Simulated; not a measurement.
# La6Sb2O6, r2SCAN: a self-consistent calculation at fixed positions

Program: an electronic-structure code (development build), plane waves with its own PAW datasets. The cell is a slab in vacuum. It was generated, and needn't be a real material.

## Input

Lengths are in Å, energies in eV and positions fractional. Keys for the starting density, mixing and convergence are left out.

```yaml
crystal:
  lattice:
    - [7.287163, 0.0, 0.0]
    - [-0.582869, 11.148464, 0.0]
    - [0.0, 0.0, 12.175452]
  atoms:
    - { symbol: La, position: [0.694385, 0.526894, 0.213417] }
    - { symbol: La, position: [0.128774, 0.401073, 0.104492] }
    - { symbol: La, position: [0.339506, 0.082637, 0.067558] }
    - { symbol: La, position: [0.532138, 0.844679, 0.257787] }
    - { symbol: La, position: [0.009891, 0.780135, 0.157336] }
    - { symbol: La, position: [0.832751, 0.176334, 0.170619] }
    - { symbol: Sb, position: [0.436107, 0.256071, 0.301622] }
    - { symbol: Sb, position: [0.457017, 0.687704, 0.027881] }
    - { symbol: O, position: [0.919818, 0.569054, 0.080696] }
    - { symbol: O, position: [0.903648, 0.365636, 0.237969] }
    - { symbol: O, position: [0.089935, 0.186713, 0.054532] }
    - { symbol: O, position: [0.787299, 0.725149, 0.284146] }
    - { symbol: O, position: [0.221715, 0.942511, 0.210236] }
    - { symbol: O, position: [0.642683, 0.986976, 0.113987] }
kpoints:
  mp_grid: { grid: [3, 2, 1], shift: [0.5, 0.5, 0.0] }
magnetization:
  spin_polarized: false
scf:
  occupations: { method: fermi_dirac, width: 0.0207 }
  lower_state_search: "off"
hamiltonian:
  pseudopotentials: { kind: paw }
  xc: r2scan
basis:
  ecutwfc: 500
```

## Result

- Free energy: -54012.9178 eV per cell, -3858.0656 eV per atom (its zero depends on the PAW datasets)
- Energy extrapolated to zero smearing: -54012.9178 eV per cell
- Valence electrons: 132
- k-points at the start of the run: 3
- Spin: not polarised

Electrons near each atom are the smooth valence density's integral over a sphere (radii in Å: La 1.40, Sb 1.40, O 0.95). The spheres may overlap, only waves up to 11 Å⁻¹ are summed, and the values aren't ionic charges.

| Atom | Electrons |
|---|---|
| La 1 | 8.17 |
| La 2 | 8.15 |
| La 3 | 8.19 |
| La 4 | 8.14 |
| La 5 | 8.14 |
| La 6 | 8.19 |
| Sb 7 | 13.02 |
| Sb 8 | 13.02 |
| O 9 | 5.60 |
| O 10 | 5.67 |
| O 11 | 5.70 |
| O 12 | 5.67 |
| O 13 | 5.59 |
| O 14 | 5.57 |

Long-wave Fourier components of the smooth valence density, as its integral over the cell times exp(-iG·r), in electrons:

| h k l | d, Å | Re | Im |
|---|---|---|---|
| 0 0 1 | 12.175 | 55.2 | -90.5 |
| 0 1 0 | 11.149 | -0.14 | 0.00 |
| 0 1 1 | 8.222 | -4.04 | 5.34 |
| 0 1 -1 | 8.222 | 3.97 | 7.92 |
| 1 0 0 | 7.277 | -9.36 | 1.84 |
| 1 0 1 | 6.247 | 13.8 | -3.55 |
| 1 0 -1 | 6.247 | -4.95 | -11.2 |
| 1 -1 0 | 6.245 | -0.04 | -2.97 |
| 0 0 2 | 6.088 | -21.7 | -43.7 |
| 1 1 0 | 5.953 | -20.1 | -18.8 |
| 0 2 0 | 5.574 | -19.3 | -6.07 |
| 1 -1 1 | 5.557 | -16.6 | 15.3 |
| 1 -1 -1 | 5.557 | 7.22 | 13.2 |
| 1 1 1 | 5.348 | -11.7 | -2.40 |

This state isn't known to be the ground state.
